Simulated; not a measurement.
# Th2Pb2, PBE: a self-consistent calculation at fixed positions

Program: an electronic-structure code (development build), plane waves with its own PAW datasets. The cell is strained, with displaced atoms. It was generated, and needn't be a real material.

## Input

Lengths are in Å, energies in eV and positions fractional. Keys for the starting density, mixing and convergence are left out.

```yaml
crystal:
  lattice:
    - [4.504643, -0.002867, -5.573223]
    - [-0.010952, 4.546637, -0.00651]
    - [4.506259, -0.019036, 5.574525]
  atoms:
    - { symbol: Th, position: [0.977291, 0.495329, 0.473795] }
    - { symbol: Th, position: [0.510038, 0.540277, 0.966897] }
    - { symbol: Pb, position: [0.019843, 0.038467, 0.003868] }
    - { symbol: Pb, position: [0.489768, 0.971582, 0.473512] }
kpoints:
  mp_grid: { grid: [3, 4, 3], shift: [0.5, 0.0, 0.0] }
magnetization:
  spin_polarized: false
scf:
  occupations: { method: fermi_dirac }
  lower_state_search: "off"
hamiltonian:
  pseudopotentials: { kind: paw }
  xc: pbe
basis:
  ecutwfc: 420
```

## Result

- Free energy: -50275.2435 eV per cell, -12568.8109 eV per atom (its zero depends on the PAW datasets)
- Energy extrapolated to zero smearing: -50275.0819 eV per cell
- Valence electrons: 52
- k-points at the start of the run: 19
- Spin: not polarised

Electrons near each atom are the smooth valence density's integral over a sphere (radii in Å: Th 1.40, Pb 1.40). The spheres may overlap, only waves up to 11 Å⁻¹ are summed, and the values aren't ionic charges.

| Atom | Electrons |
|---|---|
| Th 1 | 8.30 |
| Th 2 | 8.30 |
| Pb 3 | 11.84 |
| Pb 4 | 11.85 |

Long-wave Fourier components of the smooth valence density, as its integral over the cell times exp(-iG·r), in electrons:

| h k l | d, Å | Re | Im |
|---|---|---|---|
| 0 0 1 | 7.009 | 0.09 | -1.96 |
| 1 0 0 | 7.007 | -0.15 | -0.38 |
| 1 0 -1 | 5.574 | 6.70 | 0.07 |
| 0 1 0 | 4.547 | 6.98 | 0.86 |
| 1 0 1 | 4.505 | 7.31 | -2.18 |
| 0 1 -1 | 3.824 | 0.31 | -0.44 |
| 1 -1 0 | 3.817 | -0.06 | 2.53 |
| 1 1 0 | 3.811 | -0.54 | -8.16 |
| 0 1 1 | 3.805 | 0.11 | -4.20 |
| 1 1 -1 | 3.528 | 25.9 | -4.67 |
| 1 -1 -1 | 3.518 | 26.5 | -1.51 |
| 0 0 2 | 3.504 | 25.7 | 5.93 |
| 2 0 0 | 3.503 | 26.3 | -0.26 |
| 1 0 -2 | 3.436 | 0.72 | 2.88 |

This state isn't known to be the ground state.
